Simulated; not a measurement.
# Cu2O4Cr2, PBE +U: a self-consistent calculation at fixed positions

Program: an electronic-structure code (development build), plane waves with its own PAW datasets. The cell matches entry 8104065 of the Crystallography Open Database, at 1.010 times its volume per atom.

## Input

Lengths are in Å, energies in eV and positions fractional. Keys for the starting density, mixing and convergence are left out.

```yaml
crystal:
  lattice:
    - [2.98425379, 0.0, 0.0]
    - [-1.4921269, 2.58444005, 0.0]
    - [0.0, 0.0, 11.43930505]
  atoms:
    - { symbol: Cu, position: [0.3333, 0.6667, 0.25], spin: 1.0 }
    - { symbol: Cu, position: [0.6666, 0.3333, 0.75], spin: -1.0 }
    - { symbol: O, position: [0.3333, 0.6667, 0.0881] }
    - { symbol: O, position: [0.6666, 0.3333, 0.5881] }
    - { symbol: O, position: [0.3333, 0.6667, 0.4119] }
    - { symbol: O, position: [0.6667, 0.3334, 0.9119] }
    - { symbol: Cr, position: [0.0, 0.0, 0.0], spin: 3.0 }
    - { symbol: Cr, position: [0.0, 0.0, 0.5], spin: -3.0 }
kpoints:
  mp_grid: { grid: [7, 7, 2], shift: [0.0, 0.0, 0.5] }
magnetization:
  spin_polarized: true
scf:
  occupations: { method: cold, width: 0.2393 }
hamiltonian:
  pseudopotentials: { kind: paw }
  xc: pbe
  hubbard:
    projectors: all-electron-ortho-atomic
    sites:
      - { species: Cr, l: d, u_eff: 2.25 }
      - { species: Cu, l: d, u_eff: 5.77 }
basis:
  ecutwfc: 420
```

## Result

- Free energy: -22272.9931 eV per cell, -2784.1241 eV per atom (its zero depends on the PAW datasets)
- Energy extrapolated to zero smearing: -22272.9931 eV per cell
- Valence electrons: 90
- k-points at the start of the run: 49
- Spin: collinear
- Total spin moment of the cell: about 0.0 μB

Electrons near each atom are the smooth valence density's integral over a sphere (radii in Å: Cu 1.40, O 0.95, Cr 1.40). The spheres may overlap, only waves up to 11 Å⁻¹ are summed, and the values aren't ionic charges. The spin moments are the program's own, from other spheres that don't overlap.

| Atom | Electrons | Spin moment, μB |
|---|---|---|
| Cu 1 | 18.96 | 0.00 |
| Cu 2 | 18.96 | 0.00 |
| O 3 | 5.77 | -0.03 |
| O 4 | 5.77 | 0.03 |
| O 5 | 5.77 | 0.03 |
| O 6 | 5.77 | -0.03 |
| Cr 7 | 14.01 | 2.46 |
| Cr 8 | 14.01 | -2.46 |

Long-wave Fourier components of the smooth valence density, as its integral over the cell times exp(-iG·r), in electrons:

| h k l | d, Å | Re | Im |
|---|---|---|---|
| 0 0 2 | 5.720 | -0.59 | 0.00 |
| 0 0 4 | 2.860 | 36.2 | 0.00 |
| 0 1 0 | 2.584 | -4.79 | 0.00 |
| 1 -1 0 | 2.584 | -4.80 | -0.01 |
| 1 0 0 | 2.584 | -4.80 | -0.01 |
| 0 1 1 | 2.521 | 30.2 | 0.00 |
| 0 1 -1 | 2.521 | -30.2 | 0.00 |
| 1 -1 1 | 2.521 | 30.2 | 0.01 |
| 1 -1 -1 | 2.521 | -30.2 | -0.01 |
| 1 0 1 | 2.521 | -30.2 | -0.01 |
| 1 0 -1 | 2.521 | 30.2 | 0.01 |
| 0 1 2 | 2.355 | 25.1 | 0.00 |
| 0 1 -2 | 2.355 | 25.1 | 0.00 |
| 1 -1 2 | 2.355 | 25.1 | 0.00 |

This state isn't known to be the ground state.
